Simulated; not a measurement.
# Tl2Au2Pd2S6, r2SCAN: a self-consistent calculation at fixed positions

Program: an electronic-structure code (development build), plane waves with its own PAW datasets. The cell is a known structure type with other elements put in, at an estimated volume. It was generated, and needn't be a real material.

## Input

Lengths are in Å, energies in eV and positions fractional. Keys for the starting density, mixing and convergence are left out.

```yaml
crystal:
  lattice:
    - [5.879046, 3.442654, 0.0]
    - [5.879046, -3.442654, 0.0]
    - [-1.860396, -3.442654, -6.910837]
  atoms:
    - { symbol: Tl, position: [0.0527, 0.28499, 0.76771] }
    - { symbol: Tl, position: [0.9473, 0.71501, 0.23229] }
    - { symbol: Au, position: [0.2386, 0.7614, 0.0] }
    - { symbol: Au, position: [0.7614, 0.2386, 0.0] }
    - { symbol: Pd, position: [0.3787, 0.0303, 0.3484] }
    - { symbol: Pd, position: [0.6213, 0.9697, 0.6516] }
    - { symbol: S, position: [0.42261, 0.2355, 0.18711] }
    - { symbol: S, position: [0.57739, 0.7645, 0.81289] }
    - { symbol: S, position: [0.99352, 0.80697, 0.67271] }
    - { symbol: S, position: [0.52032, 0.67919, 0.32729] }
    - { symbol: S, position: [0.00648, 0.19303, 0.32729] }
    - { symbol: S, position: [0.47968, 0.32081, 0.67271] }
kpoints:
  mp_grid: { grid: [4, 3, 3], shift: [0.5, 0.5, 0.0] }
magnetization:
  spin_polarized: false
scf:
  occupations: { method: fermi_dirac }
  lower_state_search: "off"
hamiltonian:
  pseudopotentials: { kind: paw }
  xc: r2scan
basis:
  ecutwfc: 500
```

## Result

- Free energy: -68648.1132 eV per cell, -5720.6761 eV per atom (its zero depends on the PAW datasets)
- Energy extrapolated to zero smearing: -68648.0160 eV per cell
- Valence electrons: 136
- k-points at the start of the run: 18
- Spin: not polarised

Electrons near each atom are the smooth valence density's integral over a sphere (radii in Å: Tl 1.40, Au 1.40, Pd 1.40, S 1.32). The spheres may overlap, only waves up to 11 Å⁻¹ are summed, and the values aren't ionic charges.

| Atom | Electrons |
|---|---|
| Tl 1 | 11.13 |
| Tl 2 | 11.13 |
| Au 3 | 17.89 |
| Au 4 | 17.89 |
| Pd 5 | 18.24 |
| Pd 6 | 18.24 |
| S 7 | 5.38 |
| S 8 | 5.38 |
| S 9 | 5.45 |
| S 10 | 5.45 |
| S 11 | 5.45 |
| S 12 | 5.45 |

Long-wave Fourier components of the smooth valence density, as its integral over the cell times exp(-iG·r), in electrons:

| h k l | d, Å | Re | Im |
|---|---|---|---|
| 0 0 1 | 6.911 | 12.3 | 0.00 |
| 0 1 0 | 5.701 | 28.6 | 0.00 |
| 1 0 -1 | 5.701 | 28.6 | 0.00 |
| 1 1 0 | 5.677 | -3.84 | 0.00 |
| 1 0 0 | 5.171 | -8.50 | 0.00 |
| 0 1 1 | 5.171 | -8.50 | 0.00 |
| 1 1 -1 | 5.082 | 45.0 | 0.00 |
| 1 1 1 | 3.916 | 32.8 | 0.00 |
| 0 1 -1 | 3.892 | -19.0 | 0.00 |
| 1 0 -2 | 3.892 | -19.0 | 0.00 |
| 0 0 2 | 3.455 | -9.15 | 0.00 |
| 1 -1 -1 | 3.443 | 9.10 | 0.00 |
| 1 0 1 | 3.412 | 0.52 | 0.00 |
| 0 1 2 | 3.412 | 0.52 | 0.00 |

This state isn't known to be the ground state.
